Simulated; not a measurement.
# Cr2Sn4, r2SCAN: a self-consistent calculation at fixed positions

Program: an electronic-structure code (development build), plane waves with its own PAW datasets. The cell is a known structure type with other elements put in, then strained and with its atoms displaced. It was generated, and needn't be a real material.

## Input

Lengths are in Å, energies in eV and positions fractional. Keys for the starting density, mixing and convergence are left out.

```yaml
crystal:
  lattice:
    - [5.973171, 0.010788, 0.002292]
    - [0.012303, 6.815927, 0.0036]
    - [0.001244, 0.001713, 3.242134]
  atoms:
    - { symbol: Cr, position: [0.998824, 0.985163, 0.999147] }
    - { symbol: Cr, position: [0.495178, 0.50747, 0.504363] }
    - { symbol: Sn, position: [0.186939, 0.362036, 0.992527] }
    - { symbol: Sn, position: [0.820377, 0.629717, 0.000647] }
    - { symbol: Sn, position: [0.664384, 0.131149, 0.524613] }
    - { symbol: Sn, position: [0.3308, 0.863695, 0.507575] }
kpoints:
  mp_grid: { grid: [3, 3, 6], shift: [0.0, 0.5, 0.5] }
magnetization:
  spin_polarized: false
scf:
  occupations: { method: gaussian, width: 0.0552 }
  lower_state_search: "off"
hamiltonian:
  pseudopotentials: { kind: paw }
  xc: r2scan
basis:
  ecutwfc: 500
```

## Result

- Free energy: -30914.5861 eV per cell, -5152.4310 eV per atom (its zero depends on the PAW datasets)
- Energy extrapolated to zero smearing: -30914.5752 eV per cell
- Valence electrons: 84
- k-points at the start of the run: 27
- Spin: not polarised

Electrons near each atom are the smooth valence density's integral over a sphere (radii in Å: Cr 1.40, Sn 1.40). The spheres may overlap, only waves up to 11 Å⁻¹ are summed, and the values aren't ionic charges.

| Atom | Electrons |
|---|---|
| Cr 1 | 13.25 |
| Cr 2 | 13.38 |
| Sn 3 | 12.32 |
| Sn 4 | 12.35 |
| Sn 5 | 12.32 |
| Sn 6 | 12.40 |

Long-wave Fourier components of the smooth valence density, as its integral over the cell times exp(-iG·r), in electrons:

| h k l | d, Å | Re | Im |
|---|---|---|---|
| 0 1 0 | 6.816 | -0.04 | 1.64 |
| 1 0 0 | 5.973 | -2.20 | -0.69 |
| 1 1 0 | 4.500 | 9.39 | 1.10 |
| 1 -1 0 | 4.484 | 10.9 | -0.52 |
| 0 2 0 | 3.408 | 16.1 | 0.77 |
| 0 0 1 | 3.242 | 0.05 | 2.48 |
| 2 0 0 | 2.987 | -0.37 | 0.98 |
| 1 2 0 | 2.965 | 28.5 | 3.47 |
| 1 -2 0 | 2.955 | -28.4 | -1.43 |
| 0 1 1 | 2.929 | -1.94 | 0.59 |
| 0 1 -1 | 2.927 | -3.76 | -0.74 |
| 1 0 1 | 2.850 | 31.8 | -0.47 |
| 1 0 -1 | 2.849 | 32.4 | 1.26 |
| 2 1 0 | 2.739 | -16.3 | 0.17 |

This state isn't known to be the ground state.
